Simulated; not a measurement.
# CsCd4As3Nb4O5FK, PBE: a self-consistent calculation at fixed positions

Program: an electronic-structure code (development build), plane waves with its own PAW datasets. The cell is a stack of two films. It was generated, and needn't be a real material.

## Input

Lengths are in Å, energies in eV and positions fractional. Keys for the starting density, mixing and convergence are left out.

```yaml
crystal:
  lattice:
    - [4.418135, -0.023903, -0.061108]
    - [-0.023903, 4.498204, -0.037495]
    - [-0.288046, -0.176741, 20.651695]
  atoms:
    - { symbol: Cs, position: [0.288921, 0.499119, 0.23821] }
    - { symbol: Cd, position: [0.288697, 0.009121, 0.040842] }
    - { symbol: Cd, position: [0.769809, 0.547542, 0.041532] }
    - { symbol: Cd, position: [0.282869, 0.988292, 0.437436] }
    - { symbol: Cd, position: [0.822869, 0.505846, 0.437456] }
    - { symbol: As, position: [0.849199, 0.934093, 0.131817] }
    - { symbol: As, position: [0.790983, 0.984035, 0.363553] }
    - { symbol: As, position: [0.315052, 0.510038, 0.527586] }
    - { symbol: Nb, position: [0.081594, 0.951138, 0.752363] }
    - { symbol: Nb, position: [0.59738, 0.454938, 0.742397] }
    - { symbol: O, position: [0.543503, 0.964207, 0.740939] }
    - { symbol: Nb, position: [0.073507, 0.449342, 0.832067] }
    - { symbol: Nb, position: [0.057019, 0.518226, 0.636613] }
    - { symbol: F, position: [0.124062, 0.415161, 0.932075] }
    - { symbol: O, position: [0.591515, 0.399507, 0.839634] }
    - { symbol: O, position: [0.069549, 0.947556, 0.846522] }
    - { symbol: O, position: [0.580912, 0.424907, 0.63858] }
    - { symbol: O, position: [0.022219, 0.937792, 0.644061] }
    - { symbol: K, position: [0.576832, 0.938319, 0.930201] }
kpoints:
  mp_grid: { grid: [4, 4, 1], shift: [0.5, 0.5, 0.0] }
magnetization:
  spin_polarized: false
scf:
  occupations: { method: fermi_dirac }
  lower_state_search: "off"
hamiltonian:
  pseudopotentials: { kind: paw }
  xc: pbe
basis:
  ecutwfc: 420
```

## Result

- Free energy: -76655.3742 eV per cell, -4034.4934 eV per atom (its zero depends on the PAW datasets)
- Energy extrapolated to zero smearing: -76655.2626 eV per cell
- Valence electrons: 232
- k-points at the start of the run: 8
- Spin: not polarised

Electrons near each atom are the smooth valence density's integral over a sphere (radii in Å: Cs 1.40, Cd 1.40, As 1.40, Nb 1.40, O 0.95, F 0.96, K 1.40). The spheres may overlap, only waves up to 11 Å⁻¹ are summed, and the values aren't ionic charges.

| Atom | Electrons |
|---|---|
| Cs 1 | 6.68 |
| Cd 2 | 18.69 |
| Cd 3 | 18.72 |
| Cd 4 | 18.74 |
| Cd 5 | 18.73 |
| As 6 | 13.91 |
| As 7 | 14.00 |
| As 8 | 13.96 |
| Nb 9 | 11.62 |
| Nb 10 | 11.47 |
| O 11 | 5.67 |
| Nb 12 | 11.40 |
| Nb 13 | 11.38 |
| F 14 | 6.69 |
| O 15 | 5.68 |
| O 16 | 5.69 |
| O 17 | 5.61 |
| O 18 | 5.65 |
| K 19 | 7.92 |

Long-wave Fourier components of the smooth valence density, as its integral over the cell times exp(-iG·r), in electrons:

| h k l | d, Å | Re | Im |
|---|---|---|---|
| 0 0 1 | 20.643 | -1.38 | 24.5 |
| 0 0 2 | 10.322 | 27.7 | 9.85 |
| 0 0 3 | 6.881 | 2.43 | -62.7 |
| 0 0 4 | 5.161 | -0.82 | 3.13 |
| 0 1 0 | 4.497 | -4.77 | 9.65 |
| 1 0 0 | 4.417 | 18.2 | 0.55 |
| 0 1 -1 | 4.410 | 6.70 | 23.9 |
| 0 1 1 | 4.379 | 23.1 | -22.4 |
| 1 0 -1 | 4.344 | -15.2 | 7.47 |
| 1 0 1 | 4.295 | 15.5 | 9.66 |
| 0 1 -2 | 4.149 | -16.7 | -3.80 |
| 0 0 5 | 4.129 | 16.9 | -36.7 |
| 1 0 -2 | 4.102 | -3.72 | -10.6 |
| 0 1 2 | 4.098 | 1.47 | 13.1 |

This state isn't known to be the ground state.
